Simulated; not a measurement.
# LaHg2, PBE0: a self-consistent calculation at fixed positions

Program: an electronic-structure code (development build), plane waves with its own PAW datasets. The cell is strained, with displaced atoms. It was generated, and needn't be a real material.

## Input

Lengths are in Å, energies in eV and positions fractional. Keys for the starting density, mixing and convergence are left out.

```yaml
crystal:
  lattice:
    - [2.656645, 4.381973, 0.094957]
    - [-2.44162, 4.257828, 0.054471]
    - [0.029724, 0.063338, 3.747814]
  atoms:
    - { symbol: La, position: [0.016464, 0.053201, 0.989412] }
    - { symbol: Hg, position: [0.343118, 0.334861, 0.46862] }
    - { symbol: Hg, position: [0.598485, 0.668277, 0.435447] }
kpoints:
  mp_grid: { grid: [3, 3, 3], shift: [0, 0, 0] }
magnetization:
  spin_polarized: false
scf:
  occupations: { method: fermi_dirac }
hamiltonian:
  pseudopotentials: { kind: paw }
  xc: pbe0
basis:
  ecutwfc: 420
```

## Result

The hybrid ran on the mesh above. Its free energy and density were then corrected to a 4×4×5 mesh, by adding the change that a PBE run showed between the two meshes.

- Free energy: -33881.9872 eV per cell, -11293.9957 eV per atom (its zero depends on the PAW datasets)
- Valence electrons: 51
- k-points at the start of the run: 14
- Spin: not polarised

Electrons near each atom are the smooth valence density's integral over a sphere (radii in Å: La 1.40, Hg 1.40). The spheres may overlap, only waves up to 11 Å⁻¹ are summed, and the values aren't ionic charges.

| Atom | Electrons |
|---|---|
| La 1 | 8.12 |
| Hg 2 | 18.73 |
| Hg 3 | 18.74 |

Long-wave Fourier components of the smooth valence density, as its integral over the cell times exp(-iG·r), in electrons:

| h k l | d, Å | Re | Im |
|---|---|---|---|
| 1 0 0 | 4.483 | -15.3 | -4.76 |
| 1 1 0 | 4.314 | -2.86 | -4.24 |
| 0 1 0 | 4.295 | -9.77 | -1.95 |
| 0 0 1 | 3.746 | -22.4 | -8.29 |
| 1 0 1 | 2.918 | 20.2 | 8.58 |
| 1 1 1 | 2.877 | 7.11 | 0.62 |
| 1 0 -1 | 2.833 | 18.0 | -2.29 |
| 0 1 1 | 2.829 | 16.7 | 3.11 |
| 0 1 -1 | 2.817 | 12.4 | -4.27 |
| 1 1 -1 | 2.783 | 11.7 | -2.71 |
| 2 1 0 | 2.558 | 20.1 | 5.12 |
| 1 -1 0 | 2.547 | 23.0 | 4.61 |
| 1 2 0 | 2.454 | 21.3 | 1.38 |
| 2 0 0 | 2.241 | 1.49 | -0.65 |

This state isn't known to be the ground state.
